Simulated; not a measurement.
# Sn4Yb4, PBE: a self-consistent calculation at fixed positions

Program: an electronic-structure code (development build), plane waves with its own PAW datasets. The cell matches entry 1541076 of the Crystallography Open Database, at 0.982 times its volume per atom.

## Input

Lengths are in Å, energies in eV and positions fractional. Keys for the starting density, mixing and convergence are left out.

```yaml
crystal:
  lattice:
    - [4.92964007, 4.92964007, 0.0]
    - [0.0, 4.92964007, 4.3730678]
    - [4.92964007, 0.0, 4.3730678]
  atoms:
    - { symbol: Sn, position: [0.0, 0.0, 0.0] }
    - { symbol: Sn, position: [0.5, 0.5, 0.5] }
    - { symbol: Sn, position: [0.0, 0.5, 0.5] }
    - { symbol: Sn, position: [0.5, 0.0, 0.0] }
    - { symbol: Yb, position: [0.0, 0.5, 0.0] }
    - { symbol: Yb, position: [0.5, 0.0, 0.5] }
    - { symbol: Yb, position: [0.0, 0.0, 0.5] }
    - { symbol: Yb, position: [0.5, 0.5, 0.0] }
kpoints:
  mp_grid: { grid: [4, 4, 4], shift: [0.0, 0.5, 0.5] }
magnetization:
  spin_polarized: true
scf:
  occupations: { method: fermi_dirac }
hamiltonian:
  pseudopotentials: { kind: paw }
  xc: pbe
basis:
  ecutwfc: 420
```

## Result

- Free energy: -79282.0406 eV per cell, -9910.2551 eV per atom (its zero depends on the PAW datasets)
- Energy extrapolated to zero smearing: -79281.8874 eV per cell
- Valence electrons: 152
- k-points at the start of the run: 11
- Spin: collinear, with every site's spin moment under 0.01 μB

Electrons near each atom are the smooth valence density's integral over a sphere (radii in Å: Sn 1.40, Yb 1.40). The spheres may overlap, only waves up to 11 Å⁻¹ are summed, and the values aren't ionic charges.

| Atom | Electrons |
|---|---|
| Sn 1 | 12.28 |
| Sn 2 | 12.28 |
| Sn 3 | 12.28 |
| Sn 4 | 12.28 |
| Yb 5 | 22.06 |
| Yb 6 | 22.06 |
| Yb 7 | 22.06 |
| Yb 8 | 22.06 |

Long-wave Fourier components of the smooth valence density, as its integral over the cell times exp(-iG·r), in electrons:

| h k l | d, Å | Re | Im |
|---|---|---|---|
| 0 1 1 | 4.373 | -36.0 | 0.00 |
| 0 1 -1 | 3.486 | -34.2 | 0.00 |
| 2 1 1 | 3.486 | -34.2 | 0.00 |
| 0 0 2 | 2.726 | 91.6 | 0.00 |
| 0 2 0 | 2.726 | 91.6 | 0.00 |
| 2 0 0 | 2.726 | 91.6 | 0.00 |
| 2 2 2 | 2.726 | 91.6 | 0.00 |
| 2 0 2 | 2.465 | 84.6 | 0.00 |
| 2 2 0 | 2.465 | 84.6 | 0.00 |
| 0 2 2 | 2.187 | 75.0 | 0.00 |
| 2 1 3 | 2.147 | -28.8 | 0.00 |
| 2 1 -1 | 2.147 | -28.8 | 0.00 |
| 2 3 1 | 2.147 | -28.8 | 0.00 |
| 2 -1 1 | 2.147 | -28.8 | 0.00 |

This state isn't known to be the ground state.
